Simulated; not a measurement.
# ZnP2K4, PBE: a self-consistent calculation at fixed positions

Program: an electronic-structure code (development build), plane waves with its own PAW datasets. The cell is a slab in vacuum. It was generated, and needn't be a real material.

## Input

Lengths are in Å, energies in eV and positions fractional. Keys for the starting density, mixing and convergence are left out.

```yaml
crystal:
  lattice:
    - [5.318524, 0.0, 0.0]
    - [-2.258787, 4.723286, 0.0]
    - [0.0, 0.0, 24.60105688]
  atoms:
    - { symbol: Zn, position: [0.888965, 0.101851, 0.4305137] }
    - { symbol: P, position: [0.877165, 0.095549, 0.347309] }
    - { symbol: P, position: [0.937888, 0.145106, 0.51608918] }
    - { symbol: K, position: [0.563199, 0.447868, 0.35673844] }
    - { symbol: K, position: [0.220789, 0.802649, 0.4924661] }
    - { symbol: K, position: [0.602556, 0.452261, 0.56105098] }
    - { symbol: K, position: [0.930652, 0.135308, 0.652691] }
kpoints:
  mp_grid: { grid: [4, 4, 1], shift: [0.0, 0.5, 0.0] }
magnetization:
  spin_polarized: false
scf:
  occupations: { method: fermi_dirac }
hamiltonian:
  pseudopotentials: { kind: paw }
  xc: pbe
basis:
  ecutwfc: 420
```

## Result

- Free energy: -10981.6999 eV per cell, -1568.8143 eV per atom (its zero depends on the PAW datasets)
- Energy extrapolated to zero smearing: -10981.6030 eV per cell
- Valence electrons: 58
- k-points at the start of the run: 8
- Spin: not polarised

Electrons near each atom are the smooth valence density's integral over a sphere (radii in Å: Zn 1.40, P 1.39, K 1.40). The spheres may overlap, only waves up to 11 Å⁻¹ are summed, and the values aren't ionic charges.

| Atom | Electrons |
|---|---|
| Zn 1 | 11.77 |
| P 2 | 4.48 |
| P 3 | 4.58 |
| K 4 | 7.86 |
| K 5 | 7.90 |
| K 6 | 7.86 |
| K 7 | 7.81 |

Long-wave Fourier components of the smooth valence density, as its integral over the cell times exp(-iG·r), in electrons:

| h k l | d, Å | Re | Im |
|---|---|---|---|
| 0 0 1 | 24.601 | -46.3 | -5.48 |
| 0 0 2 | 12.300 | 20.4 | 7.71 |
| 0 0 3 | 8.200 | 0.83 | -5.79 |
| 0 0 4 | 6.150 | -6.01 | 1.63 |
| 0 0 5 | 4.920 | -1.10 | 1.94 |
| 1 0 0 | 4.798 | 9.41 | 13.3 |
| 0 1 0 | 4.723 | 7.07 | -13.7 |
| 1 0 1 | 4.709 | -5.16 | -6.31 |
| 1 0 -1 | 4.709 | -10.2 | -11.8 |
| 0 1 1 | 4.639 | -6.41 | 9.56 |
| 0 1 -1 | 4.639 | -5.57 | 8.58 |
| 1 0 2 | 4.470 | 0.66 | -0.76 |
| 1 0 -2 | 4.470 | 7.35 | -0.21 |
| 1 -1 0 | 4.464 | 8.70 | 9.63 |

This state isn't known to be the ground state.
